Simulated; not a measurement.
# Sc10Sn6, PBE: a self-consistent calculation at fixed positions

Program: an electronic-structure code (development build), plane waves with its own PAW datasets. The cell is strained, with displaced atoms. It was generated, and needn't be a real material.

## Input

Lengths are in Å, energies in eV and positions fractional. Keys for the starting density, mixing and convergence are left out.

```yaml
crystal:
  lattice:
    - [8.328647, -0.043767, 0.006943]
    - [-4.202227, 7.463314, 0.011533]
    - [0.005035, 0.012564, 5.986188]
  atoms:
    - { symbol: Sc, position: [0.227466, 0.00189, 0.272122] }
    - { symbol: Sc, position: [0.265528, 0.257044, 0.745263] }
    - { symbol: Sc, position: [0.989448, 0.235235, 0.264169] }
    - { symbol: Sc, position: [0.737271, 0.013608, 0.753642] }
    - { symbol: Sc, position: [0.743827, 0.804315, 0.295448] }
    - { symbol: Sc, position: [0.987582, 0.710562, 0.746808] }
    - { symbol: Sc, position: [0.29899, 0.702046, 0.970189] }
    - { symbol: Sc, position: [0.638528, 0.34305, 0.472664] }
    - { symbol: Sc, position: [0.658186, 0.299927, 0.000668] }
    - { symbol: Sc, position: [0.335849, 0.677106, 0.495011] }
    - { symbol: Sn, position: [0.559064, 0.979154, 0.259051] }
    - { symbol: Sn, position: [0.595807, 0.570965, 0.754388] }
    - { symbol: Sn, position: [0.997417, 0.616327, 0.238233] }
    - { symbol: Sn, position: [0.422994, 0.04603, 0.745474] }
    - { symbol: Sn, position: [0.393238, 0.400512, 0.262121] }
    - { symbol: Sn, position: [0.97354, 0.420099, 0.750031] }
kpoints:
  mp_grid: { grid: [3, 3, 3], shift: [0.0, 0.0, 0.5] }
magnetization:
  spin_polarized: false
scf:
  occupations: { method: fermi_dirac }
  lower_state_search: "off"
hamiltonian:
  pseudopotentials: { kind: paw }
  xc: pbe
basis:
  ecutwfc: 420
```

## Result

- Free energy: -57509.1603 eV per cell, -3594.3225 eV per atom (its zero depends on the PAW datasets)
- Energy extrapolated to zero smearing: -57508.9060 eV per cell
- Valence electrons: 194
- k-points at the start of the run: 14
- Spin: not polarised

Electrons near each atom are the smooth valence density's integral over a sphere (radii in Å: Sc 1.40, Sn 1.40). The spheres may overlap, only waves up to 11 Å⁻¹ are summed, and the values aren't ionic charges.

| Atom | Electrons |
|---|---|
| Sc 1 | 9.46 |
| Sc 2 | 9.51 |
| Sc 3 | 9.37 |
| Sc 4 | 9.44 |
| Sc 5 | 9.46 |
| Sc 6 | 9.68 |
| Sc 7 | 9.67 |
| Sc 8 | 9.77 |
| Sc 9 | 9.78 |
| Sc 10 | 9.63 |
| Sn 11 | 12.61 |
| Sn 12 | 12.46 |
| Sn 13 | 12.46 |
| Sn 14 | 12.63 |
| Sn 15 | 12.46 |
| Sn 16 | 12.60 |

Long-wave Fourier components of the smooth valence density, as the integral over the cell of the density times exp(-iG·r), in electrons:

| h k l | d, Å | Re | Im |
|---|---|---|---|
| 0 1 0 | 7.441 | -12.2 | -2.67 |
| 1 -1 0 | 7.300 | -21.1 | -8.54 |
| 1 0 0 | 7.236 | -19.0 | -0.22 |
| 0 0 1 | 5.986 | -5.75 | 0.40 |
| 0 1 1 | 4.674 | 3.97 | -9.30 |
| 0 1 -1 | 4.655 | -3.25 | 7.31 |
| 1 -1 -1 | 4.630 | -13.8 | 3.06 |
| 1 -1 1 | 4.628 | -2.64 | -6.57 |
| 1 0 1 | 4.620 | 0.20 | -1.93 |
| 1 0 -1 | 4.604 | 7.13 | 1.61 |
| 1 -2 0 | 4.282 | -5.18 | 14.1 |
| 1 1 0 | 4.243 | -12.3 | 7.55 |
| 2 -1 0 | 4.164 | -14.3 | -0.48 |
| 0 2 0 | 3.720 | 0.86 | -2.54 |

This state isn't known to be the ground state.
